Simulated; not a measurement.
# Nd2B4Ru6, r2SCAN: a self-consistent calculation at fixed positions

Program: an electronic-structure code (development build), plane waves with its own PAW datasets. The cell matches entry 4331428 of the Crystallography Open Database, at 0.965 times its volume per atom.

## Input

Lengths are in Å, energies in eV and positions fractional. Keys for the starting density, mixing and convergence are left out.

```yaml
crystal:
  lattice:
    - [2.73639856, 4.73958263, 0.0]
    - [8.20919567, -4.73958263, 0.0]
    - [0.0, 0.0, 2.97456109]
  atoms:
    - { symbol: Nd, position: [0.0, 0.0, 0.0], spin: 3.0 }
    - { symbol: Nd, position: [0.5, 0.5, 0.0], spin: 3.0 }
    - { symbol: B, position: [0.0, 0.3333, 0.0] }
    - { symbol: B, position: [0.5, 0.8333, 0.0] }
    - { symbol: B, position: [0.49995, 0.16665, 0.0] }
    - { symbol: B, position: [0.99995, 0.66665, 0.0] }
    - { symbol: Ru, position: [0.25, 0.25, 0.5], spin: 2.0 }
    - { symbol: Ru, position: [0.75, 0.75, 0.5], spin: 2.0 }
    - { symbol: Ru, position: [0.0, 0.5, 0.5], spin: 2.0 }
    - { symbol: Ru, position: [0.5, 0.0, 0.5], spin: 2.0 }
    - { symbol: Ru, position: [0.25, 0.75, 0.5], spin: 2.0 }
    - { symbol: Ru, position: [0.75, 0.25, 0.5], spin: 2.0 }
kpoints:
  mp_grid: { grid: [4, 2, 6], shift: [0.5, 0.0, 0.0] }
magnetization:
  spin_polarized: true
scf:
  occupations: { method: fermi_dirac }
hamiltonian:
  pseudopotentials: { kind: paw }
  xc: r2scan
basis:
  ecutwfc: 500
```

## Result

- Free energy: -50666.7357 eV per cell, -4222.2280 eV per atom (its zero depends on the PAW datasets)
- Energy extrapolated to zero smearing: -50666.6295 eV per cell
- Valence electrons: 136
- k-points at the start of the run: 24 (the crystal's symmetry wasn't imposed)
- Spin: collinear
- Total spin moment of the cell: about 5.7 μB

Electrons near each atom are the smooth valence density's integral over a sphere (radii in Å: Nd 1.40, B 1.15, Ru 1.40). The spheres may overlap, only waves up to 11 Å⁻¹ are summed, and the values aren't ionic charges. The spin moments are the program's own, from other spheres that don't overlap.

| Atom | Electrons | Spin moment, μB |
|---|---|---|
| Nd 1 | 11.71 | 3.08 |
| Nd 2 | 11.71 | 3.08 |
| B 3 | 3.25 | 0.01 |
| B 4 | 3.25 | 0.01 |
| B 5 | 3.25 | 0.01 |
| B 6 | 3.25 | 0.01 |
| Ru 7 | 15.63 | -0.12 |
| Ru 8 | 15.63 | -0.12 |
| Ru 9 | 15.63 | -0.12 |
| Ru 10 | 15.63 | -0.12 |
| Ru 11 | 15.63 | -0.12 |
| Ru 12 | 15.63 | -0.12 |

Long-wave Fourier components of the smooth valence density, as its integral over the cell times exp(-iG·r), in electrons:

| h k l | d, Å | Re | Im |
|---|---|---|---|
| 1 -1 0 | 4.740 | -10.3 | 0.00 |
| 1 1 0 | 4.740 | -10.3 | 0.00 |
| 0 2 0 | 4.740 | -10.3 | 0.00 |
| 0 0 1 | 2.975 | -39.1 | 0.00 |
| 2 0 0 | 2.736 | -1.80 | 0.00 |
| 1 -3 0 | 2.736 | -1.82 | 0.00 |
| 1 3 0 | 2.736 | -1.82 | 0.00 |
| 1 -1 1 | 2.519 | 24.2 | 0.00 |
| 1 -1 -1 | 2.519 | 24.2 | 0.00 |
| 1 1 1 | 2.519 | 24.2 | 0.00 |
| 1 1 -1 | 2.519 | 24.2 | 0.00 |
| 0 2 1 | 2.519 | 24.2 | 0.00 |
| 0 2 -1 | 2.519 | 24.2 | 0.00 |
| 2 -2 0 | 2.370 | 51.7 | 0.00 |

This state isn't known to be the ground state. An open f shell has many self-consistent states, and a run often ends in a higher one.
